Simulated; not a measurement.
# NH3, PBE: a self-consistent calculation at fixed positions

Program: an electronic-structure code (development build), plane waves with its own PAW datasets. The system is an isolated atom, molecule or cluster in a periodic box.

## Input

Lengths are in Å, energies in eV and positions fractional. Keys for the starting density, mixing and convergence are left out.

```yaml
crystal:
  lattice:
    - [11.059867, 0.0, 0.0]
    - [0.0, 11.684358, 0.0]
    - [0.0, 0.0, 11.534543]
  atoms:
    - { symbol: "N", position: [0.480112899, 0.491794693, 0.496407127] }
    - { symbol: H, position: [0.461440528, 0.436778043, 0.557548926] }
    - { symbol: H, position: [0.538559472, 0.452260202, 0.442451074] }
    - { symbol: H, position: [0.5201391, 0.563221957, 0.530773363] }
kpoints:
  mp_grid: { grid: [1, 1, 1], shift: [0.0, 0.0, 0.0] }
magnetization:
  spin_polarized: false
scf:
  occupations: { method: gaussian, width: 0.1359 }
  lower_state_search: "off"
hamiltonian:
  pseudopotentials: { kind: paw }
  xc: pbe
basis:
  ecutwfc: 420
```

## Result

- Free energy: -432.5793 eV per cell, -108.1448 eV per atom (its zero depends on the PAW datasets)
- Energy extrapolated to zero smearing: -432.5793 eV per cell
- Valence electrons: 8
- k-points at the start of the run: 1
- Spin: not polarised

Electrons near each atom are the smooth valence density's integral over a sphere (radii in Å: N 1.02, H 0.66). The spheres may overlap, only waves up to 11 Å⁻¹ are summed, and the values aren't ionic charges.

| Atom | Electrons |
|---|---|
| N 1 | 5.48 |
| H 2 | 1.04 |
| H 3 | 0.98 |
| H 4 | 0.95 |

Long-wave Fourier components of the smooth valence density, as its integral over the cell times exp(-iG·r), in electrons:

| h k l | d, Å | Re | Im |
|---|---|---|---|
| 0 1 0 | 11.684 | -7.61 | -0.50 |
| 0 0 1 | 11.534 | -7.63 | 0.01 |
| 1 0 0 | 11.060 | -7.61 | -0.61 |
| 0 1 1 | 8.209 | 7.25 | 0.47 |
| 0 1 -1 | 8.209 | 7.30 | 0.45 |
| 1 1 0 | 8.032 | 7.18 | 1.06 |
| 1 -1 0 | 8.032 | 7.31 | 0.12 |
| 1 0 1 | 7.983 | 7.32 | 0.57 |
| 1 0 -1 | 7.983 | 7.22 | 0.60 |
| 1 1 1 | 6.591 | -6.88 | -1.05 |
| 1 1 -1 | 6.591 | -6.85 | -0.95 |
| 1 -1 1 | 6.591 | -7.06 | -0.10 |
| 1 -1 -1 | 6.591 | -6.92 | -0.17 |
| 0 2 0 | 5.842 | 6.56 | 0.90 |

This state isn't known to be the ground state.
